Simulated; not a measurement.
# BO3H6, BLYP: a self-consistent calculation at fixed positions

Program: an electronic-structure code (development build), plane waves with its own PAW datasets. The system is an isolated atom, molecule or cluster in a periodic box.

## Input

Lengths are in Å, energies in eV and positions fractional. Keys for the starting density, mixing and convergence are left out.

```yaml
crystal:
  lattice:
    - [12.666036, 0.0, 0.0]
    - [0.0, 12.666036, 0.0]
    - [0.0, 0.0, 12.666036]
  atoms:
    - { symbol: B, position: [0.5, 0.5, 0.5] }
    - { symbol: O, position: [0.605088408, 0.5, 0.543172085] }
    - { symbol: H, position: [0.624310061, 0.5, 0.617303371] }
    - { symbol: H, position: [0.670872381, 0.5, 0.503962538] }
    - { symbol: O, position: [0.447455796, 0.591009231, 0.543172085] }
    - { symbol: H, position: [0.43784497, 0.607655671, 0.617303371] }
    - { symbol: H, position: [0.41456381, 0.647979822, 0.503962538] }
    - { symbol: O, position: [0.447455796, 0.408990769, 0.543172085] }
    - { symbol: H, position: [0.43784497, 0.392344329, 0.617303371] }
    - { symbol: H, position: [0.41456381, 0.352020178, 0.503962538] }
kpoints:
  mp_grid: { grid: [1, 1, 1], shift: [0.0, 0.0, 0.0] }
magnetization:
  spin_polarized: false
scf:
  occupations: { method: cold, width: 0.0745 }
  lower_state_search: "off"
hamiltonian:
  pseudopotentials: { kind: paw }
  xc: blyp
total_charge: -1
basis:
  ecutwfc: 420
```

## Result

- Free energy: -1954.8298 eV per cell, -195.4830 eV per atom (its zero depends on the PAW datasets)
- Energy extrapolated to zero smearing: -1954.8298 eV per cell
- Valence electrons: 28
- k-points at the start of the run: 1
- Spin: not polarised

Electrons near each atom are the smooth valence density's integral over a sphere (radii in Å: B 1.15, O 0.95, H 0.66). The spheres may overlap, only waves up to 11 Å⁻¹ are summed, and the values aren't ionic charges.

| Atom | Electrons |
|---|---|
| B 1 | 4.72 |
| O 2 | 6.15 |
| H 3 | 1.03 |
| H 4 | 1.03 |
| O 5 | 6.15 |
| H 6 | 1.03 |
| H 7 | 1.02 |
| O 8 | 6.15 |
| H 9 | 1.03 |
| H 10 | 1.02 |

Long-wave Fourier components of the smooth valence density, as its integral over the cell times exp(-iG·r), in electrons:

| h k l | d, Å | Re | Im |
|---|---|---|---|
| 0 0 1 | 12.666 | -25.2 | 6.81 |
| 0 1 0 | 12.666 | -23.5 | 0.00 |
| 1 0 0 | 12.666 | -23.5 | -0.46 |
| 0 1 1 | 8.956 | 21.4 | -5.67 |
| 0 1 -1 | 8.956 | 21.4 | 5.67 |
| 1 0 1 | 8.956 | 21.5 | -5.26 |
| 1 0 -1 | 8.956 | 21.3 | 6.06 |
| 1 1 0 | 8.956 | 20.0 | -0.80 |
| 1 -1 0 | 8.956 | 20.0 | -0.80 |
| 1 1 1 | 7.313 | -18.1 | 5.44 |
| 1 1 -1 | 7.313 | -18.5 | -4.03 |
| 1 -1 1 | 7.313 | -18.1 | 5.44 |
| 1 -1 -1 | 7.313 | -18.5 | -4.03 |
| 0 0 2 | 6.333 | 19.4 | -10.9 |

This state isn't known to be the ground state.
